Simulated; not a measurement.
# Rb2B2H8, PBE: a self-consistent calculation at fixed positions

Program: an electronic-structure code (development build), plane waves with its own PAW datasets. The cell is disordered. It was generated, and needn't be a real material.

## Input

Lengths are in Å, energies in eV and positions fractional. Keys for the starting density, mixing and convergence are left out.

```yaml
crystal:
  lattice:
    - [4.838012, 0.663972, -0.133127]
    - [0.2628, 5.256679, 1.214009]
    - [-0.790027, -0.515175, 5.487403]
  atoms:
    - { symbol: Rb, position: [0.285189, 0.852958, 0.360872] }
    - { symbol: Rb, position: [0.333818, 0.38489, 0.905338] }
    - { symbol: B, position: [0.716245, 0.894591, 0.070997] }
    - { symbol: B, position: [0.758474, 0.042724, 0.732576] }
    - { symbol: H, position: [0.861713, 0.709799, 0.753863] }
    - { symbol: H, position: [0.605218, 0.735793, 0.795693] }
    - { symbol: H, position: [0.058531, 0.843057, 0.742224] }
    - { symbol: H, position: [0.99907, 0.517465, 0.477809] }
    - { symbol: H, position: [0.985575, 0.774588, 0.957562] }
    - { symbol: H, position: [0.61783, 0.172695, 0.336525] }
    - { symbol: H, position: [0.044316, 0.302351, 0.397753] }
    - { symbol: H, position: [0.790484, 0.967754, 0.458869] }
kpoints:
  mp_grid: { grid: [4, 4, 4], shift: [0.0, 0.0, 0.5] }
magnetization:
  spin_polarized: false
scf:
  occupations: { method: fermi_dirac }
  lower_state_search: "off"
hamiltonian:
  pseudopotentials: { kind: paw }
  xc: pbe
basis:
  ecutwfc: 420
```

## Result

- Free energy: -6960.8427 eV per cell, -580.0702 eV per atom (its zero depends on the PAW datasets)
- Energy extrapolated to zero smearing: -6960.7754 eV per cell
- Valence electrons: 32
- k-points at the start of the run: 32
- Spin: not polarised

Electrons near each atom are the smooth valence density's integral over a sphere (radii in Å: Rb 1.40, B 1.15, H 0.66). The spheres may overlap, only waves up to 11 Å⁻¹ are summed, and the values aren't ionic charges.

| Atom | Electrons |
|---|---|
| Rb 1 | 7.56 |
| Rb 2 | 7.54 |
| B 3 | 2.38 |
| B 4 | 2.40 |
| H 5 | 0.58 |
| H 6 | 0.56 |
| H 7 | 0.62 |
| H 8 | 0.53 |
| H 9 | 0.65 |
| H 10 | 0.55 |
| H 11 | 0.53 |
| H 12 | 0.56 |

Long-wave Fourier components of the smooth valence density, as its integral over the cell times exp(-iG·r), in electrons:

| h k l | d, Å | Re | Im |
|---|---|---|---|
| 0 0 1 | 5.405 | 1.31 | 0.92 |
| 0 1 0 | 5.249 | 3.49 | 3.68 |
| 1 0 0 | 4.707 | -2.22 | -5.19 |
| 0 1 1 | 4.111 | -1.03 | -7.09 |
| 1 0 -1 | 3.980 | -0.06 | 0.00 |
| 1 1 0 | 3.919 | 0.14 | 5.94 |
| 0 1 -1 | 3.495 | -6.60 | 0.73 |
| 1 1 -1 | 3.254 | 3.06 | 8.50 |
| 1 0 1 | 3.234 | -4.38 | 0.61 |
| 1 -1 0 | 3.199 | 0.43 | 1.79 |
| 1 1 1 | 3.098 | -8.42 | 4.41 |
| 1 -1 -1 | 3.095 | 9.15 | -4.47 |
| 0 0 2 | 2.703 | 0.21 | 7.90 |
| 0 2 0 | 2.625 | -0.98 | 7.53 |

This state isn't known to be the ground state.
